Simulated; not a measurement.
# Cl8Na6Mn, RPBE +U: a self-consistent calculation at fixed positions

Program: an electronic-structure code (development build), plane waves with its own PAW datasets. The cell matches entry 2106617 of the Crystallography Open Database, at 1.023 times its volume per atom.

## Input

Lengths are in Å, energies in eV and positions fractional. Keys for the starting density, mixing and convergence are left out.

```yaml
crystal:
  lattice:
    - [0.0, 5.65599444, 5.65599444]
    - [5.65599444, 0.0, 5.65599444]
    - [5.65599444, 5.65599444, 0.0]
  atoms:
    - { symbol: Cl, position: [0.25, 0.25, 0.25] }
    - { symbol: Cl, position: [0.75, 0.75, 0.75] }
    - { symbol: Na, position: [0.5, 0.0, 0.0] }
    - { symbol: Na, position: [0.5, 0.0, 0.5] }
    - { symbol: Na, position: [0.0, 0.5, 0.5] }
    - { symbol: Na, position: [0.0, 0.5, 0.0] }
    - { symbol: Na, position: [0.5, 0.5, 0.0] }
    - { symbol: Na, position: [0.0, 0.0, 0.5] }
    - { symbol: Cl, position: [0.7713, 0.2287, 0.2287] }
    - { symbol: Cl, position: [0.2287, 0.7713, 0.2287] }
    - { symbol: Cl, position: [0.2287, 0.7713, 0.7713] }
    - { symbol: Cl, position: [0.7713, 0.2287, 0.7713] }
    - { symbol: Cl, position: [0.2287, 0.2287, 0.7713] }
    - { symbol: Cl, position: [0.7713, 0.7713, 0.2287] }
    - { symbol: Mn, position: [0.0, 0.0, 0.0] }
kpoints:
  mp_grid: { grid: [3, 3, 3], shift: [0.0, 0.0, 0.0] }
magnetization:
  spin_polarized: true
scf:
  occupations: { method: gaussian, width: 0.2291 }
hamiltonian:
  pseudopotentials: { kind: paw }
  xc: rpbe
  hubbard:
    projectors: all-electron-ortho-atomic
    sites: [{ species: Mn, l: d, u_eff: 1.8 }]
basis:
  ecutwfc: 420
```

## Result

- Free energy: -21529.2993 eV per cell, -1435.2866 eV per atom (its zero depends on the PAW datasets)
- Energy extrapolated to zero smearing: -21529.2993 eV per cell
- Valence electrons: 125
- k-points at the start of the run: 4
- Spin: collinear
- Total spin moment of the cell: about 5.0 μB

Electrons near each atom are the smooth valence density's integral over a sphere (radii in Å: Cl 1.28, Na 1.40, Mn 1.40). The spheres may overlap, only waves up to 11 Å⁻¹ are summed, and the values aren't ionic charges. The spin moments are the program's own, from other spheres that don't overlap.

| Atom | Electrons | Spin moment, μB |
|---|---|---|
| Cl 1 | 6.28 | 0.00 |
| Cl 2 | 6.28 | 0.00 |
| Na 3 | 8.23 | 0.00 |
| Na 4 | 8.23 | 0.00 |
| Na 5 | 8.23 | 0.00 |
| Na 6 | 8.23 | 0.00 |
| Na 7 | 8.23 | 0.00 |
| Na 8 | 8.23 | 0.00 |
| Cl 9 | 6.27 | 0.03 |
| Cl 10 | 6.27 | 0.03 |
| Cl 11 | 6.27 | 0.03 |
| Cl 12 | 6.27 | 0.03 |
| Cl 13 | 6.27 | 0.03 |
| Cl 14 | 6.27 | 0.03 |
| Mn 15 | 13.77 | 4.49 |

Eigenvalues of the Hubbard occupation matrices (spin up; spin down):

- Mn 15 3d: 1.00 1.00 1.00 1.00 1.00; 0.02 0.02 0.02 0.10 0.10

Long-wave Fourier components of the smooth valence density, as its integral over the cell times exp(-iG·r), in electrons:

| h k l | d, Å | Re | Im |
|---|---|---|---|
| 0 0 1 | 6.531 | 18.4 | 0.00 |
| 0 1 0 | 6.531 | 18.4 | 0.00 |
| 1 0 0 | 6.531 | 18.4 | 0.00 |
| 1 1 1 | 6.531 | 18.4 | 0.00 |
| 0 1 1 | 5.656 | -2.40 | 0.00 |
| 1 0 1 | 5.656 | -2.40 | 0.00 |
| 1 1 0 | 5.656 | -2.40 | 0.00 |
| 0 1 -1 | 3.999 | -2.12 | 0.00 |
| 1 0 -1 | 3.999 | -2.12 | 0.00 |
| 1 1 2 | 3.999 | -2.12 | 0.00 |
| 1 2 1 | 3.999 | -2.12 | 0.00 |
| 1 -1 0 | 3.999 | -2.12 | 0.00 |
| 2 1 1 | 3.999 | -2.12 | 0.00 |
| 0 1 2 | 3.411 | 9.88 | 0.00 |

This state isn't known to be the ground state.
